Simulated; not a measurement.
# Bi6S6Cl4, r2SCAN: a self-consistent calculation at fixed positions

Program: an electronic-structure code (development build), plane waves with its own PAW datasets. The cell is a known structure type with other elements put in, at an estimated volume. It was generated, and needn't be a real material.

## Input

Lengths are in Å, energies in eV and positions fractional. Keys for the starting density, mixing and convergence are left out.

```yaml
crystal:
  lattice:
    - [0.0, 4.188506, 0.0]
    - [4.188506, 0.0, 0.0]
    - [2.094253, 2.094253, -21.793749]
  atoms:
    - { symbol: Bi, position: [0.05699, 0.05699, 0.88602] }
    - { symbol: Bi, position: [0.94301, 0.94301, 0.11398] }
    - { symbol: Bi, position: [0.20865, 0.20865, 0.5827] }
    - { symbol: Bi, position: [0.79135, 0.79135, 0.4173] }
    - { symbol: Bi, position: [0.38245, 0.38245, 0.2351] }
    - { symbol: Bi, position: [0.61755, 0.61755, 0.7649] }
    - { symbol: S, position: [0.14595, 0.14595, 0.7081] }
    - { symbol: S, position: [0.85405, 0.85405, 0.2919] }
    - { symbol: S, position: [0.287, 0.287, 0.426] }
    - { symbol: S, position: [0.713, 0.713, 0.574] }
    - { symbol: S, position: [0.47748, 0.47748, 0.04504] }
    - { symbol: S, position: [0.52252, 0.52252, 0.95496] }
    - { symbol: Cl, position: [0.5852, 0.0852, 0.8296] }
    - { symbol: Cl, position: [0.0852, 0.5852, 0.8296] }
    - { symbol: Cl, position: [0.4148, 0.9148, 0.1704] }
    - { symbol: Cl, position: [0.9148, 0.4148, 0.1704] }
kpoints:
  mp_grid: { grid: [4, 4, 1], shift: [0.0, 0.0, 0.0] }
magnetization:
  spin_polarized: false
scf:
  occupations: { method: fermi_dirac }
  lower_state_search: "off"
hamiltonian:
  pseudopotentials: { kind: paw }
  xc: r2scan
basis:
  ecutwfc: 500
```

## Result

- Free energy: -84229.1082 eV per cell, -5264.3193 eV per atom (its zero depends on the PAW datasets)
- Energy extrapolated to zero smearing: -84229.0174 eV per cell
- Valence electrons: 154
- k-points at the start of the run: 7
- Spin: not polarised

Electrons near each atom are the smooth valence density's integral over a sphere (radii in Å: Bi 1.40, S 1.32, Cl 1.28). The spheres may overlap, only waves up to 11 Å⁻¹ are summed, and the values aren't ionic charges.

| Atom | Electrons |
|---|---|
| Bi 1 | 13.00 |
| Bi 2 | 13.00 |
| Bi 3 | 12.54 |
| Bi 4 | 12.54 |
| Bi 5 | 12.82 |
| Bi 6 | 12.82 |
| S 7 | 5.19 |
| S 8 | 5.19 |
| S 9 | 5.16 |
| S 10 | 5.16 |
| S 11 | 5.48 |
| S 12 | 5.48 |
| Cl 13 | 6.65 |
| Cl 14 | 6.65 |
| Cl 15 | 6.65 |
| Cl 16 | 6.65 |

Long-wave Fourier components of the smooth valence density, as its integral over the cell times exp(-iG·r), in electrons:

| h k l | d, Å | Re | Im |
|---|---|---|---|
| 0 0 1 | 21.794 | 10.3 | 0.00 |
| 0 0 2 | 10.897 | -17.2 | 0.00 |
| 0 0 3 | 7.265 | -33.6 | 0.00 |
| 0 0 4 | 5.448 | -15.6 | 0.00 |
| 0 0 5 | 4.359 | 19.1 | 0.00 |
| 0 1 0 | 4.169 | 4.66 | 0.00 |
| 0 1 1 | 4.169 | 4.66 | 0.00 |
| 1 0 0 | 4.169 | 4.66 | 0.00 |
| 1 0 1 | 4.169 | 4.66 | 0.00 |
| 0 1 2 | 4.025 | -1.46 | 0.00 |
| 0 1 -1 | 4.025 | -1.46 | 0.00 |
| 1 0 2 | 4.025 | -1.46 | 0.00 |
| 1 0 -1 | 4.025 | -1.46 | 0.00 |
| 0 1 3 | 3.775 | 17.6 | 0.00 |

This state isn't known to be the ground state.
